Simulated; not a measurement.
# Eu4Zn2P4, r2SCAN: a self-consistent calculation at fixed positions

Program: an electronic-structure code (development build), plane waves with its own PAW datasets. The cell is strained, with displaced atoms. It was generated, and needn't be a real material.

## Input

Lengths are in Å, energies in eV and positions fractional. Keys for the starting density, mixing and convergence are left out.

```yaml
crystal:
  lattice:
    - [4.111097, -0.023216, -0.015949]
    - [2.099797, -7.975132, -0.023094]
    - [0.027872, -0.013863, -7.203531]
  atoms:
    - { symbol: Eu, position: [0.700752, 0.593291, 0.538779] }
    - { symbol: Eu, position: [0.293855, 0.404744, 0.025283] }
    - { symbol: Eu, position: [0.531532, 0.923908, 0.197875] }
    - { symbol: Eu, position: [0.474348, 0.073601, 0.698726] }
    - { symbol: Zn, position: [0.913394, 0.173049, 0.344039] }
    - { symbol: Zn, position: [0.078977, 0.819264, 0.853975] }
    - { symbol: P, position: [0.947827, 0.117716, 0.990064] }
    - { symbol: P, position: [0.056568, 0.884156, 0.499587] }
    - { symbol: P, position: [0.666084, 0.659296, 0.932916] }
    - { symbol: P, position: [0.3333, 0.338064, 0.431317] }
kpoints:
  mp_grid: { grid: [5, 3, 3], shift: [0.5, 0.0, 0.0] }
magnetization:
  spin_polarized: false
scf:
  occupations: { method: fermi_dirac }
  lower_state_search: standard
hamiltonian:
  pseudopotentials: { kind: paw }
  xc: r2scan
basis:
  ecutwfc: 500
```

## Result

- Free energy: -44790.4795 eV per cell, -4479.0479 eV per atom (its zero depends on the PAW datasets)
- Energy extrapolated to zero smearing: -44790.1821 eV per cell
- Valence electrons: 112
- k-points at the start of the run: 23
- Spin: not polarised

Electrons near each atom are the smooth valence density's integral over a sphere (radii in Å: Eu 1.40, Zn 1.40, P 1.39). The spheres may overlap, only waves up to 11 Å⁻¹ are summed, and the values aren't ionic charges.

| Atom | Electrons |
|---|---|
| Eu 1 | 14.73 |
| Eu 2 | 14.73 |
| Eu 3 | 14.81 |
| Eu 4 | 14.83 |
| Zn 5 | 11.33 |
| Zn 6 | 11.35 |
| P 7 | 4.59 |
| P 8 | 4.59 |
| P 9 | 4.60 |
| P 10 | 4.55 |

Long-wave Fourier components of the smooth valence density, as its integral over the cell times exp(-iG·r), in electrons:

| h k l | d, Å | Re | Im |
|---|---|---|---|
| 0 1 0 | 7.963 | 13.8 | 0.22 |
| 0 0 1 | 7.203 | 0.90 | 1.09 |
| 0 1 1 | 5.352 | -9.24 | -0.51 |
| 0 1 -1 | 5.332 | 8.85 | 1.94 |
| 1 1 0 | 3.991 | -11.2 | 0.72 |
| 0 2 0 | 3.982 | 9.43 | -0.29 |
| 1 0 0 | 3.970 | -11.0 | 0.62 |
| 0 0 2 | 3.602 | 5.38 | -0.56 |
| 1 1 1 | 3.504 | -8.57 | 17.8 |
| 0 2 1 | 3.490 | 10.1 | 25.1 |
| 1 0 1 | 3.486 | 5.77 | -19.2 |
| 0 2 -1 | 3.479 | -11.9 | 24.4 |
| 1 1 -1 | 3.479 | 7.51 | 19.0 |
| 1 0 -1 | 3.467 | -4.18 | -18.4 |

This state isn't known to be the ground state.
